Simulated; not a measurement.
# Er2Si4Ir2, PBE: a self-consistent calculation at fixed positions

Program: an electronic-structure code (development build), plane waves with its own PAW datasets. The cell is a known structure type with other elements put in, then strained and with its atoms displaced. It was generated, and needn't be a real material.

## Input

Lengths are in Å, energies in eV and positions fractional. Keys for the starting density, mixing and convergence are left out.

```yaml
crystal:
  lattice:
    - [3.905336, -0.11665, -0.001566]
    - [2.190774, -8.578054, -0.07178]
    - [0.001551, -0.034446, -4.020087]
  atoms:
    - { symbol: Er, position: [0.118325, 0.780897, 0.76356] }
    - { symbol: Er, position: [0.886408, 0.215287, 0.22228] }
    - { symbol: Si, position: [0.316458, 0.479485, 0.213873] }
    - { symbol: Si, position: [0.814339, 0.471743, 0.682043] }
    - { symbol: Si, position: [0.485867, 0.066017, 0.730941] }
    - { symbol: Si, position: [0.560155, 0.916352, 0.310571] }
    - { symbol: Ir, position: [0.703925, 0.644565, 0.247543] }
    - { symbol: Ir, position: [0.35682, 0.34217, 0.723941] }
kpoints:
  mp_grid: { grid: [5, 2, 5], shift: [0.5, 0.5, 0.0] }
magnetization:
  spin_polarized: false
scf:
  occupations: { method: fermi_dirac }
  lower_state_search: "off"
hamiltonian:
  pseudopotentials: { kind: paw }
  xc: pbe
basis:
  ecutwfc: 420
```

## Result

- Free energy: -50590.9134 eV per cell, -6323.8642 eV per atom (its zero depends on the PAW datasets)
- Energy extrapolated to zero smearing: -50590.3732 eV per cell
- Valence electrons: 94
- k-points at the start of the run: 25
- Spin: not polarised

Electrons near each atom are the smooth valence density's integral over a sphere (radii in Å: Er 1.40, Si 1.40, Ir 1.40). The spheres may overlap, only waves up to 11 Å⁻¹ are summed, and the values aren't ionic charges.

| Atom | Electrons |
|---|---|
| Er 1 | 20.08 |
| Er 2 | 20.17 |
| Si 3 | 4.18 |
| Si 4 | 4.45 |
| Si 5 | 3.74 |
| Si 6 | 3.78 |
| Ir 7 | 16.44 |
| Ir 8 | 16.77 |

Long-wave Fourier components of the smooth valence density, as its integral over the cell times exp(-iG·r), in electrons:

| h k l | d, Å | Re | Im |
|---|---|---|---|
| 0 1 0 | 8.508 | -10.6 | -1.38 |
| 0 2 0 | 4.254 | -33.7 | 0.15 |
| 0 0 1 | 4.020 | 1.11 | 0.02 |
| 1 1 0 | 3.851 | 12.5 | 1.87 |
| 1 0 0 | 3.755 | 10.3 | 2.27 |
| 0 1 1 | 3.658 | -9.66 | 1.04 |
| 0 1 -1 | 3.611 | 12.4 | -0.69 |
| 1 2 0 | 3.304 | 6.32 | -2.35 |
| 1 -1 0 | 3.131 | 3.30 | -3.93 |
| 0 2 1 | 2.947 | -31.6 | -4.30 |
| 0 2 -1 | 2.897 | 24.7 | -0.75 |
| 0 3 0 | 2.836 | 0.45 | 0.91 |
| 1 1 1 | 2.786 | -27.3 | 0.48 |
| 1 1 -1 | 2.775 | 35.0 | -3.84 |

This state isn't known to be the ground state.
